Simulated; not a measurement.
# Fe2Mo2N4, PBE: a self-consistent calculation at fixed positions

Program: an electronic-structure code (development build), plane waves with its own PAW datasets. The cell is a known structure type with other elements put in, then strained and with its atoms displaced. It was generated, and needn't be a real material.

## Input

Lengths are in Å, energies in eV and positions fractional. Keys for the starting density, mixing and convergence are left out.

```yaml
crystal:
  lattice:
    - [2.853975, -0.01503, 0.000314]
    - [-1.439998, 2.485118, -0.015689]
    - [0.00114, -0.065006, 10.199442]
  atoms:
    - { symbol: Fe, position: [0.998875, 0.953745, 0.98854] }
    - { symbol: Fe, position: [0.074763, 0.976702, 0.496435] }
    - { symbol: Mo, position: [0.394238, 0.785053, 0.752038] }
    - { symbol: Mo, position: [0.695908, 0.300409, 0.246996] }
    - { symbol: "N", position: [0.283427, 0.661104, 0.142884] }
    - { symbol: "N", position: [0.698436, 0.317864, 0.641242] }
    - { symbol: "N", position: [0.327956, 0.648567, 0.361643] }
    - { symbol: "N", position: [0.64412, 0.356305, 0.85548] }
kpoints:
  mp_grid: { grid: [7, 7, 2], shift: [0.0, 0.5, 0.5] }
magnetization:
  spin_polarized: false
scf:
  occupations: { method: fermi_dirac }
  lower_state_search: "off"
hamiltonian:
  pseudopotentials: { kind: paw }
  xc: pbe
basis:
  ecutwfc: 420
```

## Result

- Free energy: -20404.6407 eV per cell, -2550.5801 eV per atom (its zero depends on the PAW datasets)
- Energy extrapolated to zero smearing: -20404.4839 eV per cell
- Valence electrons: 80
- k-points at the start of the run: 49
- Spin: not polarised

Electrons near each atom are the smooth valence density's integral over a sphere (radii in Å: Fe 1.40, Mo 1.40, N 1.02). The spheres may overlap, only waves up to 11 Å⁻¹ are summed, and the values aren't ionic charges.

| Atom | Electrons |
|---|---|
| Fe 1 | 15.93 |
| Fe 2 | 15.93 |
| Mo 3 | 14.44 |
| Mo 4 | 14.14 |
| N 5 | 5.27 |
| N 6 | 5.27 |
| N 7 | 5.17 |
| N 8 | 5.36 |

Long-wave Fourier components of the smooth valence density, as its integral over the cell times exp(-iG·r), in electrons:

| h k l | d, Å | Re | Im |
|---|---|---|---|
| 0 0 1 | 10.199 | 0.20 | 0.85 |
| 0 0 2 | 5.099 | 2.08 | 2.52 |
| 0 0 3 | 3.400 | -1.32 | 1.52 |
| 0 0 4 | 2.550 | 22.5 | 4.17 |
| 1 -1 0 | 2.484 | 2.25 | -8.78 |
| 0 1 0 | 2.477 | 13.1 | 4.42 |
| 1 0 0 | 2.462 | 7.67 | -2.88 |
| 1 -1 1 | 2.417 | 1.32 | 3.06 |
| 0 1 -1 | 2.414 | 3.87 | -2.15 |
| 1 -1 -1 | 2.410 | 2.00 | 1.06 |
| 0 1 1 | 2.400 | -4.90 | 5.45 |
| 1 0 -1 | 2.396 | -0.45 | 6.94 |
| 1 0 1 | 2.390 | 2.34 | 1.40 |
| 0 1 -2 | 2.240 | 20.7 | 2.90 |

This state isn't known to be the ground state.
